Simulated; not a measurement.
# S6PdTa2, r2SCAN: a self-consistent calculation at fixed positions

Program: an electronic-structure code (development build), plane waves with its own PAW datasets. The cell is strained, with displaced atoms. It was generated, and needn't be a real material.

## Input

Lengths are in Å, energies in eV and positions fractional. Keys for the starting density, mixing and convergence are left out.

```yaml
crystal:
  lattice:
    - [-0.003099, 3.294459, 0.012048]
    - [5.913202, -1.652812, -0.002871]
    - [-1.583821, 1.615631, -9.005077]
  atoms:
    - { symbol: S, position: [0.032958, 0.786768, 0.753571] }
    - { symbol: S, position: [0.993177, 0.220493, 0.24908] }
    - { symbol: Pd, position: [0.972536, 0.00914, 0.0015] }
    - { symbol: S, position: [0.754728, 0.703863, 0.140453] }
    - { symbol: S, position: [0.21658, 0.327289, 0.86644] }
    - { symbol: Ta, position: [0.266341, 0.879734, 0.27814] }
    - { symbol: Ta, position: [0.694449, 0.065279, 0.689793] }
    - { symbol: S, position: [0.396352, 0.22767, 0.542565] }
    - { symbol: S, position: [0.654507, 0.755438, 0.457699] }
kpoints:
  mp_grid: { grid: [6, 3, 2], shift: [0.0, 0.0, 0.0] }
magnetization:
  spin_polarized: false
scf:
  occupations: { method: gaussian, width: 0.0263 }
  lower_state_search: "off"
hamiltonian:
  pseudopotentials: { kind: paw }
  xc: r2scan
basis:
  ecutwfc: 500
```

## Result

- Free energy: -32316.1683 eV per cell, -3590.6854 eV per atom (its zero depends on the PAW datasets)
- Energy extrapolated to zero smearing: -32316.1681 eV per cell
- Valence electrons: 80
- k-points at the start of the run: 20
- Spin: not polarised

Electrons near each atom are the smooth valence density's integral over a sphere (radii in Å: S 1.32, Pd 1.40, Ta 1.40). The spheres may overlap, only waves up to 11 Å⁻¹ are summed, and the values aren't ionic charges.

| Atom | Electrons |
|---|---|
| S 1 | 5.44 |
| S 2 | 5.30 |
| Pd 3 | 17.38 |
| S 4 | 5.81 |
| S 5 | 5.30 |
| Ta 6 | 11.45 |
| Ta 7 | 11.25 |
| S 8 | 5.46 |
| S 9 | 5.46 |

Long-wave Fourier components of the smooth valence density, as its integral over the cell times exp(-iG·r), in electrons:

| h k l | d, Å | Re | Im |
|---|---|---|---|
| 0 0 1 | 9.010 | 7.27 | -0.94 |
| 0 1 0 | 5.822 | 32.2 | 2.40 |
| 0 1 -1 | 5.330 | -2.63 | -1.47 |
| 0 1 1 | 4.544 | 17.1 | 0.32 |
| 0 0 2 | 4.505 | -3.07 | -3.21 |
| 0 1 -2 | 3.906 | 3.39 | 0.26 |
| 0 1 2 | 3.297 | 0.68 | -7.18 |
| 1 0 0 | 3.149 | 11.2 | 1.92 |
| 1 -1 1 | 3.146 | 9.64 | 2.59 |
| 1 -1 0 | 3.103 | 10.7 | 3.20 |
| 1 0 1 | 3.091 | 10.3 | -1.18 |
| 0 0 3 | 3.003 | 12.5 | 2.82 |
| 0 2 -1 | 2.922 | 5.79 | -3.89 |
| 0 2 0 | 2.911 | 3.08 | 0.81 |

This state isn't known to be the ground state.
